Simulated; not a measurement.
# K2Cs2Se6Zn2, a composed functional: a self-consistent calculation at fixed positions

Program: an electronic-structure code (development build), plane waves with its own PAW datasets. The cell is a known structure type with other elements put in, at an estimated volume. It was generated, and needn't be a real material.

## Input

Lengths are in Å, energies in eV and positions fractional. Keys for the starting density, mixing and convergence are left out.

```yaml
crystal:
  lattice:
    - [4.270256, 0.0, 0.0]
    - [2.135128, -8.154781, 0.0]
    - [0.0, 0.0, -11.285427]
  atoms:
    - { symbol: K, position: [0.0, 0.0, 0.0] }
    - { symbol: K, position: [0.0, 0.0, 0.5] }
    - { symbol: Cs, position: [0.74096, 0.51808, 0.75] }
    - { symbol: Cs, position: [0.25904, 0.48192, 0.25] }
    - { symbol: Se, position: [0.38134, 0.23732, 0.94178] }
    - { symbol: Se, position: [0.61866, 0.76268, 0.44178] }
    - { symbol: Se, position: [0.61866, 0.76268, 0.05822] }
    - { symbol: Se, position: [0.38134, 0.23732, 0.55822] }
    - { symbol: Se, position: [0.05468, 0.89064, 0.75] }
    - { symbol: Se, position: [0.94532, 0.10936, 0.25] }
    - { symbol: Zn, position: [0.4601, 0.0798, 0.75] }
    - { symbol: Zn, position: [0.5399, 0.9202, 0.25] }
kpoints:
  mp_grid: { grid: [4, 3, 2], shift: [0.0, 0.0, 0.5] }
magnetization:
  spin_polarized: false
scf:
  occupations: { method: fermi_dirac }
  lower_state_search: "off"
hamiltonian:
  pseudopotentials: { kind: paw }
  xc: { exchange: { rpbe: 0.32, rpw86: 0.68 }, correlation: pbe }
basis:
  ecutwfc: 420
```

## Result

- Free energy: -54175.7274 eV per cell, -4514.6439 eV per atom (its zero depends on the PAW datasets)
- Energy extrapolated to zero smearing: -54175.5045 eV per cell
- Valence electrons: 156
- k-points at the start of the run: 7
- Spin: not polarised

Electrons near each atom are the smooth valence density's integral over a sphere (radii in Å: K 1.40, Cs 1.40, Se 1.40, Zn 1.40). The spheres may overlap, only waves up to 11 Å⁻¹ are summed, and the values aren't ionic charges.

| Atom | Electrons |
|---|---|
| K 1 | 7.97 |
| K 2 | 7.97 |
| Cs 3 | 6.67 |
| Cs 4 | 6.67 |
| Se 5 | 14.87 |
| Se 6 | 14.87 |
| Se 7 | 14.87 |
| Se 8 | 14.87 |
| Se 9 | 14.93 |
| Se 10 | 14.93 |
| Zn 11 | 11.16 |
| Zn 12 | 11.16 |

Long-wave Fourier components of the smooth valence density, as its integral over the cell times exp(-iG·r), in electrons:

| h k l | d, Å | Re | Im |
|---|---|---|---|
| 0 1 0 | 8.155 | 49.3 | 0.00 |
| 0 1 1 | 6.610 | 11.3 | 0.00 |
| 0 1 -1 | 6.610 | -11.3 | 0.00 |
| 0 0 2 | 5.643 | -5.02 | 0.00 |
| 0 1 2 | 4.640 | -10.9 | 0.00 |
| 0 1 -2 | 4.640 | -10.9 | 0.00 |
| 1 0 0 | 4.131 | -20.1 | 0.00 |
| 1 1 0 | 4.131 | -20.1 | 0.00 |
| 0 2 0 | 4.077 | -13.4 | 0.00 |
| 1 0 1 | 3.879 | 16.4 | 0.00 |
| 1 0 -1 | 3.879 | -16.4 | 0.00 |
| 1 1 1 | 3.879 | -16.4 | 0.00 |
| 1 1 -1 | 3.879 | 16.4 | 0.00 |
| 0 2 1 | 3.835 | -3.87 | 0.00 |

This state isn't known to be the ground state.
